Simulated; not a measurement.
# Ge2Ta2F8, a composed functional: a self-consistent calculation at fixed positions

Program: an electronic-structure code (development build), plane waves with its own PAW datasets. The cell is a known structure type with other elements put in, at an estimated volume. It was generated, and needn't be a real material.

## Input

Lengths are in Å, energies in eV and positions fractional. Keys for the starting density, mixing and convergence are left out.

```yaml
crystal:
  lattice:
    - [3.888582, 0.0, 0.0]
    - [1.944291, -7.462179, 0.0]
    - [0.0, 0.0, -5.583183]
  atoms:
    - { symbol: Ge, position: [0.3183, 0.3634, 0.75] }
    - { symbol: Ge, position: [0.6817, 0.6366, 0.25] }
    - { symbol: Ta, position: [0.0819, 0.8362, 0.75] }
    - { symbol: Ta, position: [0.9181, 0.1638, 0.25] }
    - { symbol: F, position: [0.0, 0.0, 0.0] }
    - { symbol: F, position: [0.0, 0.0, 0.5] }
    - { symbol: F, position: [0.6105, 0.779, 0.75] }
    - { symbol: F, position: [0.3895, 0.221, 0.25] }
    - { symbol: F, position: [0.1763, 0.6474, 0.513] }
    - { symbol: F, position: [0.8237, 0.3526, 0.013] }
    - { symbol: F, position: [0.8237, 0.3526, 0.487] }
    - { symbol: F, position: [0.1763, 0.6474, 0.987] }
kpoints:
  mp_grid: { grid: [5, 3, 3], shift: [0.5, 0.0, 0.5] }
magnetization:
  spin_polarized: false
scf:
  occupations: { method: fermi_dirac }
  lower_state_search: "off"
hamiltonian:
  pseudopotentials: { kind: paw }
  xc:
    exchange: { pbe: { weight: 1.0, kappa: 1.228, mu: 0.1049 } }
    correlation: pbe
total_charge: -1
basis:
  ecutwfc: 420
```

## Result

- Free energy: -34373.6839 eV per cell, -2864.4737 eV per atom (its zero depends on the PAW datasets)
- Energy extrapolated to zero smearing: -34373.5278 eV per cell
- Valence electrons: 111
- k-points at the start of the run: 16
- Spin: not polarised

Electrons near each atom are the smooth valence density's integral over a sphere (radii in Å: Ge 1.40, Ta 1.40, F 0.96). The spheres may overlap, only waves up to 11 Å⁻¹ are summed, and the values aren't ionic charges.

| Atom | Electrons |
|---|---|
| Ge 1 | 12.54 |
| Ge 2 | 12.54 |
| Ta 3 | 12.57 |
| Ta 4 | 12.57 |
| F 5 | 6.92 |
| F 6 | 6.92 |
| F 7 | 6.81 |
| F 8 | 6.81 |
| F 9 | 6.75 |
| F 10 | 6.75 |
| F 11 | 6.75 |
| F 12 | 6.75 |

Long-wave Fourier components of the smooth valence density, as its integral over the cell times exp(-iG·r), in electrons:

| h k l | d, Å | Re | Im |
|---|---|---|---|
| 0 1 0 | 7.462 | -5.52 | 0.00 |
| 0 1 1 | 4.470 | -12.0 | 0.00 |
| 0 1 -1 | 4.470 | 12.0 | 0.00 |
| 1 0 0 | 3.763 | 18.3 | 0.00 |
| 1 1 0 | 3.763 | 18.3 | 0.00 |
| 0 2 0 | 3.731 | -16.5 | 0.00 |
| 1 0 1 | 3.120 | 19.3 | 0.00 |
| 1 0 -1 | 3.120 | -19.3 | 0.00 |
| 1 1 1 | 3.120 | -19.3 | 0.00 |
| 1 1 -1 | 3.120 | 19.3 | 0.00 |
| 0 2 1 | 3.102 | -33.2 | 0.00 |
| 0 2 -1 | 3.102 | 33.2 | 0.00 |
| 1 2 0 | 3.064 | 13.7 | 0.00 |
| 1 -1 0 | 3.064 | 13.7 | 0.00 |

This state isn't known to be the ground state.
